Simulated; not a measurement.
# Au8Zr4, r2SCAN: a self-consistent calculation at fixed positions

Program: an electronic-structure code (development build), plane waves with its own PAW datasets. The cell is a known structure type with other elements put in, then strained and with its atoms displaced. It was generated, and needn't be a real material.

## Input

Lengths are in Å, energies in eV and positions fractional. Keys for the starting density, mixing and convergence are left out.

```yaml
crystal:
  lattice:
    - [5.473152, -0.009501, 0.010384]
    - [-2.744804, 4.751562, 0.033032]
    - [0.016926, 0.071946, 8.9708]
  atoms:
    - { symbol: Au, position: [0.046378, 0.058153, 0.035925] }
    - { symbol: Au, position: [0.031028, 0.01904, 0.490253] }
    - { symbol: Zr, position: [0.326778, 0.62381, 0.053502] }
    - { symbol: Zr, position: [0.653948, 0.345473, 0.579281] }
    - { symbol: Zr, position: [0.327842, 0.627312, 0.444864] }
    - { symbol: Zr, position: [0.717774, 0.380713, 0.958277] }
    - { symbol: Au, position: [0.843147, 0.683191, 0.25682] }
    - { symbol: Au, position: [0.22892, 0.839904, 0.761283] }
    - { symbol: Au, position: [0.330393, 0.160721, 0.269391] }
    - { symbol: Au, position: [0.121887, 0.297185, 0.7366] }
    - { symbol: Au, position: [0.844948, 0.202541, 0.238378] }
    - { symbol: Au, position: [0.725253, 0.856121, 0.741351] }
kpoints:
  mp_grid: { grid: [4, 4, 2], shift: [0.5, 0.5, 0.0] }
magnetization:
  spin_polarized: false
scf:
  occupations: { method: gaussian, width: 0.0273 }
  lower_state_search: "off"
hamiltonian:
  pseudopotentials: { kind: paw }
  xc: r2scan
basis:
  ecutwfc: 500
```

## Result

- Free energy: -122087.6457 eV per cell, -10173.9705 eV per atom (its zero depends on the PAW datasets)
- Energy extrapolated to zero smearing: -122087.6433 eV per cell
- Valence electrons: 200
- k-points at the start of the run: 16
- Spin: not polarised

Electrons near each atom are the smooth valence density's integral over a sphere (radii in Å: Au 1.40, Zr 1.40). The spheres may overlap, only waves up to 11 Å⁻¹ are summed, and the values aren't ionic charges.

| Atom | Electrons |
|---|---|
| Au 1 | 18.19 |
| Au 2 | 18.21 |
| Zr 3 | 9.89 |
| Zr 4 | 9.80 |
| Zr 5 | 9.80 |
| Zr 6 | 9.83 |
| Au 7 | 18.10 |
| Au 8 | 17.95 |
| Au 9 | 18.24 |
| Au 10 | 18.23 |
| Au 11 | 18.15 |
| Au 12 | 18.19 |

Long-wave Fourier components of the smooth valence density, as the integral over the cell of the density times exp(-iG·r), in electrons:

| h k l | d, Å | Re | Im |
|---|---|---|---|
| 0 0 1 | 8.970 | -2.26 | -4.30 |
| 1 -1 0 | 4.749 | 29.9 | 1.65 |
| 0 1 0 | 4.746 | 26.1 | -11.5 |
| 1 0 0 | 4.734 | 35.8 | -5.77 |
| 0 0 2 | 4.485 | -36.2 | -6.75 |
| 0 1 1 | 4.223 | -18.9 | 1.16 |
| 1 0 1 | 4.207 | 13.1 | -1.78 |
| 1 -1 -1 | 4.205 | 12.0 | 8.20 |
| 1 -1 1 | 4.189 | -23.1 | -2.64 |
| 0 1 -1 | 4.168 | 12.8 | -4.28 |
| 1 0 -1 | 4.167 | -8.43 | 4.58 |
| 0 1 2 | 3.286 | -12.9 | -4.40 |
| 1 0 2 | 3.275 | 3.86 | -12.1 |
| 1 -1 -2 | 3.268 | 0.20 | 4.56 |

This state isn't known to be the ground state.
